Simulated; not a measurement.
# As2Na6, PBE: a self-consistent calculation at fixed positions

Program: an electronic-structure code (development build), plane waves with its own PAW datasets. The cell matches entry 1010293 of the Crystallography Open Database, at 0.991 times its volume per atom.

## Input

Lengths are in Å, energies in eV and positions fractional. Keys for the starting density, mixing and convergence are left out.

```yaml
crystal:
  lattice:
    - [5.072229, 0.0, 0.0]
    - [-2.536114, 4.392682, 0.0]
    - [0.0, 0.0, 8.954158]
  atoms:
    - { symbol: As, position: [0.3333, 0.6667, 0.25] }
    - { symbol: As, position: [0.6666, 0.3333, 0.75] }
    - { symbol: Na, position: [0.0, 0.0, 0.25] }
    - { symbol: Na, position: [0.0, 0.0, 0.75] }
    - { symbol: Na, position: [0.3333, 0.6667, 0.583] }
    - { symbol: Na, position: [0.6666, 0.3333, 0.083] }
    - { symbol: Na, position: [0.3333, 0.6667, 0.917] }
    - { symbol: Na, position: [0.6667, 0.3334, 0.417] }
kpoints:
  mp_grid: { grid: [4, 4, 2], shift: [0.0, 0.0, 0.0] }
magnetization:
  spin_polarized: false
scf:
  occupations: { method: fermi_dirac }
  lower_state_search: "off"
hamiltonian:
  pseudopotentials: { kind: paw }
  xc: pbe
basis:
  ecutwfc: 420
```

## Result

- Free energy: -18634.1162 eV per cell, -2329.2645 eV per atom (its zero depends on the PAW datasets)
- Energy extrapolated to zero smearing: -18634.1042 eV per cell
- Valence electrons: 84
- k-points at the start of the run: 20
- Spin: not polarised

Electrons near each atom are the smooth valence density's integral over a sphere (radii in Å: As 1.40, Na 1.40). The spheres may overlap, only waves up to 11 Å⁻¹ are summed, and the values aren't ionic charges.

| Atom | Electrons |
|---|---|
| As 1 | 13.96 |
| As 2 | 13.96 |
| Na 3 | 8.33 |
| Na 4 | 8.33 |
| Na 5 | 8.28 |
| Na 6 | 8.28 |
| Na 7 | 8.28 |
| Na 8 | 8.28 |

Long-wave Fourier components of the smooth valence density, as its integral over the cell times exp(-iG·r), in electrons:

| h k l | d, Å | Re | Im |
|---|---|---|---|
| 0 0 2 | 4.477 | -25.1 | 0.00 |
| 0 1 0 | 4.393 | -12.5 | 0.00 |
| 1 0 0 | 4.393 | -12.5 | -0.01 |
| 1 -1 0 | 4.393 | -12.5 | -0.01 |
| 0 1 1 | 3.944 | 7.94 | 0.00 |
| 0 1 -1 | 3.944 | -7.93 | 0.00 |
| 1 0 1 | 3.944 | -7.94 | -0.01 |
| 1 0 -1 | 3.944 | 7.93 | 0.00 |
| 1 -1 1 | 3.944 | 7.93 | 0.00 |
| 1 -1 -1 | 3.944 | -7.93 | 0.00 |
| 0 1 2 | 3.135 | -10.1 | 0.00 |
| 0 1 -2 | 3.135 | -10.1 | 0.00 |
| 1 0 2 | 3.135 | -10.1 | 0.01 |
| 1 0 -2 | 3.135 | -10.1 | 0.00 |

This state isn't known to be the ground state.
